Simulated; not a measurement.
# Pb2F2Cl2, a composed functional: a self-consistent calculation at fixed positions

Program: an electronic-structure code (development build), plane waves with its own PAW datasets. The cell is strained, with displaced atoms. It was generated, and needn't be a real material.

## Input

Lengths are in Å, energies in eV and positions fractional. Keys for the starting density, mixing and convergence are left out.

```yaml
crystal:
  lattice:
    - [4.142762, -0.045325, -0.219755]
    - [-0.045325, 4.238913, 0.083158]
    - [-0.386953, 0.146428, 7.225987]
  atoms:
    - { symbol: Pb, position: [0.946648, 0.585998, 0.155502] }
    - { symbol: Pb, position: [0.562971, 0.96552, 0.780845] }
    - { symbol: F, position: [0.937742, 0.966203, 0.967692] }
    - { symbol: F, position: [0.445541, 0.491514, 0.03759] }
    - { symbol: Cl, position: [0.991014, 0.447877, 0.650106] }
    - { symbol: Cl, position: [0.429064, 0.980376, 0.382864] }
kpoints:
  mp_grid: { grid: [3, 3, 2], shift: [0, 0, 0] }
magnetization:
  spin_polarized: false
scf:
  occupations: { method: fermi_dirac }
hamiltonian:
  pseudopotentials: { kind: paw }
  xc:
    exchange: hjs_pbesol
    correlation: pbesol
    exx: { coeff: 0.236, omega: 0.245 }
total_charge: 2
basis:
  ecutwfc: 420
```

## Result

The hybrid ran on the mesh above. Its free energy and density were then corrected to a 5×4×3 mesh, by adding the change that a PBEsol run showed between the two meshes.

- Free energy: -27340.2932 eV per cell, -4556.7155 eV per atom (its zero depends on the PAW datasets)
- Valence electrons: 54
- k-points at the start of the run: 10
- Spin: not polarised

Electrons near each atom are the smooth valence density's integral over a sphere (radii in Å: Pb 1.40, F 0.96, Cl 1.28). The spheres may overlap, only waves up to 11 Å⁻¹ are summed, and the values aren't ionic charges.

| Atom | Electrons |
|---|---|
| Pb 1 | 11.68 |
| Pb 2 | 11.72 |
| F 3 | 6.79 |
| F 4 | 6.64 |
| Cl 5 | 5.90 |
| Cl 6 | 5.86 |

Long-wave Fourier components of the smooth valence density, as its integral over the cell times exp(-iG·r), in electrons:

| h k l | d, Å | Re | Im |
|---|---|---|---|
| 0 0 1 | 7.191 | 13.9 | 2.44 |
| 0 1 0 | 4.236 | 1.14 | 7.02 |
| 1 0 0 | 4.125 | 0.52 | 5.16 |
| 1 0 -1 | 3.753 | 6.72 | 10.1 |
| 0 1 1 | 3.712 | -0.41 | 15.3 |
| 0 0 2 | 3.596 | -1.50 | -4.92 |
| 0 1 -1 | 3.590 | -6.38 | -6.76 |
| 1 0 1 | 3.425 | 0.06 | -2.39 |
| 1 -1 0 | 2.983 | -6.58 | 0.94 |
| 1 1 0 | 2.928 | -10.6 | 4.85 |
| 1 0 -2 | 2.865 | 1.23 | 6.94 |
| 1 -1 -1 | 2.862 | 20.1 | 2.95 |
| 0 1 2 | 2.794 | -1.89 | 16.6 |
| 1 1 -1 | 2.759 | 7.61 | 9.63 |

This state isn't known to be the ground state.
